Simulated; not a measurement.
# Ru4Pb4, PBE: a self-consistent calculation at fixed positions

Program: an electronic-structure code (development build), plane waves with its own PAW datasets. The cell is a known structure type with other elements put in, at an estimated volume. It was generated, and needn't be a real material.

## Input

Lengths are in Å, energies in eV and positions fractional. Keys for the starting density, mixing and convergence are left out.

```yaml
crystal:
  lattice:
    - [6.070648, 0.0, 0.0]
    - [0.0, 5.65739781, 0.0]
    - [0.0, 0.0, 4.90011636]
  atoms:
    - { symbol: Ru, position: [0.868, 0.082, 0.25], spin: 2, spin_axis: [0.12403, 0.05125, -0.99095] }
    - { symbol: Ru, position: [0.132, 0.918, 0.75], spin: 2, spin_axis: [0.98729, 0.01738, 0.15795] }
    - { symbol: Ru, position: [0.868, 0.418, 0.75], spin: 2, spin_axis: [-0.59205, -0.67232, 0.44437] }
    - { symbol: Ru, position: [0.132, 0.582, 0.25], spin: 2, spin_axis: [-0.03055, -0.90082, 0.43312] }
    - { symbol: Pb, position: [0.231, 0.014, 0.25] }
    - { symbol: Pb, position: [0.769, 0.986, 0.75] }
    - { symbol: Pb, position: [0.231, 0.486, 0.75] }
    - { symbol: Pb, position: [0.769, 0.514, 0.25] }
kpoints:
  mp_grid: { grid: [3, 3, 4], shift: [0.0, 0.5, 0.0] }
magnetization:
  noncollinear: true
  spin_orbit: false
scf:
  occupations: { method: cold, width: 0.1965 }
hamiltonian:
  pseudopotentials: { kind: paw }
  xc: pbe
basis:
  ecutwfc: 420
```

## Result

- Free energy: -71126.6268 eV per cell, -8890.8284 eV per atom (its zero depends on the PAW datasets)
- Energy extrapolated to zero smearing: -71126.6424 eV per cell
- Valence electrons: 120
- k-points at the start of the run: 27
- Spin: spinor wavefunctions, with every site's spin moment under 0.01 μB

Electrons near each atom are the smooth valence density's integral over a sphere (radii in Å: Ru 1.40, Pb 1.40). The spheres may overlap, only waves up to 11 Å⁻¹ are summed, and the values aren't ionic charges.

| Atom | Electrons |
|---|---|
| Ru 1 | 15.61 |
| Ru 2 | 15.61 |
| Ru 3 | 15.61 |
| Ru 4 | 15.61 |
| Pb 5 | 12.61 |
| Pb 6 | 12.61 |
| Pb 7 | 12.61 |
| Pb 8 | 12.61 |

Long-wave Fourier components of the smooth valence density, as its integral over the cell times exp(-iG·r), in electrons:

| h k l | d, Å | Re | Im |
|---|---|---|---|
| 1 0 0 | 6.071 | 43.5 | 0.00 |
| 1 1 0 | 4.139 | 14.3 | 0.00 |
| 1 -1 0 | 4.139 | -14.3 | 0.00 |
| 1 1 1 | 3.162 | -5.07 | 0.00 |
| 1 1 -1 | 3.162 | 5.07 | 0.00 |
| 1 -1 1 | 3.162 | -5.07 | 0.00 |
| 1 -1 -1 | 3.162 | 5.07 | 0.00 |
| 2 0 0 | 3.035 | -32.6 | 0.00 |
| 0 2 0 | 2.829 | 46.5 | 0.00 |
| 2 1 0 | 2.675 | 16.4 | 0.00 |
| 2 -1 0 | 2.675 | -16.4 | 0.00 |
| 1 2 0 | 2.564 | 14.4 | 0.00 |
| 1 -2 0 | 2.564 | 14.4 | 0.00 |
| 0 0 2 | 2.450 | -54.6 | 0.00 |

This state isn't known to be the ground state.
